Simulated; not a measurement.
# Ge2Gd2Sr, r2SCAN: a self-consistent calculation at fixed positions

Program: an electronic-structure code (development build), plane waves with its own PAW datasets. The cell is a known structure type with other elements put in, at an estimated volume. It was generated, and needn't be a real material.

## Input

Lengths are in Å, energies in eV and positions fractional. Keys for the starting density, mixing and convergence are left out.

```yaml
crystal:
  lattice:
    - [0.0, 4.720449, 0.0]
    - [4.720449, 0.0, 0.0]
    - [2.360224, 2.360224, -5.647295]
  atoms:
    - { symbol: Ge, position: [0.389, 0.389, 0.222] }
    - { symbol: Ge, position: [0.611, 0.611, 0.778] }
    - { symbol: Gd, position: [0.75, 0.25, 0.5] }
    - { symbol: Gd, position: [0.25, 0.75, 0.5] }
    - { symbol: Sr, position: [0.0, 0.0, 0.0] }
kpoints:
  mp_grid: { grid: [4, 4, 3], shift: [0.0, 0.0, 0.0] }
magnetization:
  spin_polarized: false
scf:
  occupations: { method: tetrahedron }
hamiltonian:
  pseudopotentials: { kind: paw }
  xc: r2scan
basis:
  ecutwfc: 500
```

## Result

- Free energy: -30839.3528 eV per cell, -6167.8706 eV per atom (its zero depends on the PAW datasets)
- Valence electrons: 74
- k-points at the start of the run: 26 (the crystal's symmetry wasn't imposed)
- Spin: not polarised

Electrons near each atom are the smooth valence density's integral over a sphere (radii in Å: Ge 1.40, Gd 1.40, Sr 1.40). The spheres may overlap, only waves up to 11 Å⁻¹ are summed, and the values aren't ionic charges.

| Atom | Electrons |
|---|---|
| Ge 1 | 13.24 |
| Ge 2 | 13.24 |
| Gd 3 | 16.05 |
| Gd 4 | 16.05 |
| Sr 5 | 8.00 |

Long-wave Fourier components of the smooth valence density, as its integral over the cell times exp(-iG·r), in electrons:

| h k l | d, Å | Re | Im |
|---|---|---|---|
| 0 0 1 | 5.647 | -18.1 | 0.00 |
| 0 1 0 | 4.355 | -11.3 | 0.00 |
| 1 0 0 | 4.355 | -11.3 | 0.00 |
| 0 1 1 | 4.355 | -11.3 | 0.00 |
| 1 0 1 | 4.355 | -11.3 | 0.00 |
| 1 -1 0 | 3.338 | 2.94 | 0.00 |
| 1 1 1 | 3.338 | 2.93 | 0.00 |
| 0 1 -1 | 2.943 | 14.2 | 0.00 |
| 1 0 -1 | 2.943 | 14.2 | 0.00 |
| 0 1 2 | 2.943 | 14.2 | 0.00 |
| 1 0 2 | 2.943 | 14.2 | 0.00 |
| 1 1 0 | 2.873 | 27.9 | 0.00 |
| 1 -1 1 | 2.873 | 27.9 | 0.00 |
| 1 -1 -1 | 2.873 | 27.9 | 0.00 |

This state isn't known to be the ground state.
